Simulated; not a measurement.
# Ir4Nb4, a composed functional: a self-consistent calculation at fixed positions

Program: an electronic-structure code (development build), plane waves with its own PAW datasets. The cell is strained, with displaced atoms. It was generated, and needn't be a real material.

## Input

Lengths are in Å, energies in eV and positions fractional. Keys for the starting density, mixing and convergence are left out.

```yaml
crystal:
  lattice:
    - [4.088358, 0.050152, 0.010505]
    - [0.050152, 4.13013, -0.007814]
    - [0.020124, -0.01497, 7.898414]
  atoms:
    - { symbol: Ir, position: [0.602693, 0.536064, 0.010721] }
    - { symbol: Ir, position: [0.43844, 0.500165, 0.515529] }
    - { symbol: Ir, position: [0.977108, 0.997984, 0.998584] }
    - { symbol: Ir, position: [0.970489, 0.009196, 0.514011] }
    - { symbol: Nb, position: [0.993059, 0.541661, 0.253097] }
    - { symbol: Nb, position: [0.981381, 0.493611, 0.754528] }
    - { symbol: Nb, position: [0.539344, 0.028746, 0.263359] }
    - { symbol: Nb, position: [0.534725, 0.034109, 0.765097] }
kpoints:
  mp_grid: { grid: [5, 4, 3], shift: [0.0, 0.0, 0.5] }
magnetization:
  spin_polarized: false
scf:
  occupations: { method: fermi_dirac }
  lower_state_search: "off"
hamiltonian:
  pseudopotentials: { kind: paw }
  xc: { exchange: r2scan, correlation: pbesol }
basis:
  ecutwfc: 500
```

## Result

- Free energy: -66132.4387 eV per cell, -8266.5548 eV per atom (its zero depends on the PAW datasets)
- Energy extrapolated to zero smearing: -66132.3133 eV per cell
- Valence electrons: 120
- k-points at the start of the run: 31
- Spin: not polarised

Electrons near each atom are the smooth valence density's integral over a sphere (radii in Å: Ir 1.40, Nb 1.40). The spheres may overlap, only waves up to 11 Å⁻¹ are summed, and the values aren't ionic charges.

| Atom | Electrons |
|---|---|
| Ir 1 | 16.34 |
| Ir 2 | 16.10 |
| Ir 3 | 16.28 |
| Ir 4 | 16.13 |
| Nb 5 | 11.49 |
| Nb 6 | 11.57 |
| Nb 7 | 11.41 |
| Nb 8 | 11.53 |

Long-wave Fourier components of the smooth valence density, as its integral over the cell times exp(-iG·r), in electrons:

| h k l | d, Å | Re | Im |
|---|---|---|---|
| 0 0 1 | 7.898 | 0.31 | 1.98 |
| 0 1 0 | 4.129 | 0.26 | 0.72 |
| 1 0 0 | 4.087 | 3.55 | 12.6 |
| 0 0 2 | 3.949 | 14.4 | -2.08 |
| 0 1 -1 | 3.665 | -2.66 | 2.94 |
| 0 1 1 | 3.654 | 3.34 | 3.80 |
| 1 0 1 | 3.638 | 1.92 | 11.6 |
| 1 0 -1 | 3.623 | 1.24 | 10.4 |
| 1 1 0 | 2.941 | 9.79 | 4.95 |
| 1 -1 0 | 2.870 | 11.0 | 1.32 |
| 0 1 -2 | 2.860 | -0.03 | -0.49 |
| 0 1 2 | 2.849 | 1.17 | 6.02 |
| 1 0 2 | 2.848 | 1.72 | 0.88 |
| 1 0 -2 | 2.833 | 2.16 | 1.58 |

This state isn't known to be the ground state.
